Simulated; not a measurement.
# H4PtNa2, PBE: a self-consistent calculation at fixed positions

Program: an electronic-structure code (development build), plane waves with its own PAW datasets. The cell is strained, with displaced atoms. It was generated, and needn't be a real material.

## Input

Lengths are in Å, energies in eV and positions fractional. Keys for the starting density, mixing and convergence are left out.

```yaml
crystal:
  lattice:
    - [-2.43218, 2.505908, 3.400321]
    - [2.497782, -2.465042, 3.419491]
    - [2.502782, 2.535644, -3.368649]
  atoms:
    - { symbol: H, position: [0.224132, 0.213059, 0.437624] }
    - { symbol: H, position: [0.229632, 0.803709, 0.010316] }
    - { symbol: H, position: [0.78065, 0.792726, 0.5868] }
    - { symbol: H, position: [0.799624, 0.222965, 0.01596] }
    - { symbol: Pt, position: [0.017896, 0.993924, 0.01334] }
    - { symbol: Na, position: [0.728785, 0.244943, 0.493132] }
    - { symbol: Na, position: [0.263061, 0.760506, 0.503244] }
kpoints:
  mp_grid: { grid: [5, 5, 5], shift: [0.0, 0.5, 0.0] }
magnetization:
  spin_polarized: false
scf:
  occupations: { method: fermi_dirac }
  lower_state_search: "off"
hamiltonian:
  pseudopotentials: { kind: paw }
  xc: pbe
basis:
  ecutwfc: 420
```

## Result

- Free energy: -15560.8091 eV per cell, -2222.9727 eV per atom (its zero depends on the PAW datasets)
- Energy extrapolated to zero smearing: -15560.8091 eV per cell
- Valence electrons: 40
- k-points at the start of the run: 63
- Spin: not polarised

Electrons near each atom are the smooth valence density's integral over a sphere (radii in Å: H 0.66, Pt 1.40, Na 1.40). The spheres may overlap, only waves up to 11 Å⁻¹ are summed, and the values aren't ionic charges.

| Atom | Electrons |
|---|---|
| H 1 | 0.80 |
| H 2 | 0.92 |
| H 3 | 0.79 |
| H 4 | 0.77 |
| Pt 5 | 17.86 |
| Na 6 | 8.31 |
| Na 7 | 8.31 |

Long-wave Fourier components of the smooth valence density, as its integral over the cell times exp(-iG·r), in electrons:

| h k l | d, Å | Re | Im |
|---|---|---|---|
| 1 0 0 | 4.076 | 12.6 | -1.61 |
| 0 1 0 | 4.069 | 15.1 | 0.46 |
| 0 1 -1 | 4.030 | 14.0 | 1.68 |
| 1 0 -1 | 3.994 | 15.4 | -0.35 |
| 0 0 1 | 3.600 | -1.56 | -1.25 |
| 1 -1 0 | 3.500 | -1.78 | -2.49 |
| 1 1 -1 | 3.409 | 1.38 | 0.09 |
| 1 -1 1 | 2.520 | 18.7 | -1.24 |
| 1 1 0 | 2.504 | 21.0 | -0.73 |
| 1 -1 -1 | 2.499 | 19.0 | -0.37 |
| 0 2 -1 | 2.449 | 20.7 | 0.97 |
| 1 1 -2 | 2.448 | 20.8 | 0.50 |
| 2 0 -1 | 2.436 | 20.4 | -0.60 |
| 1 0 1 | 2.172 | 8.26 | -1.36 |

This state isn't known to be the ground state.
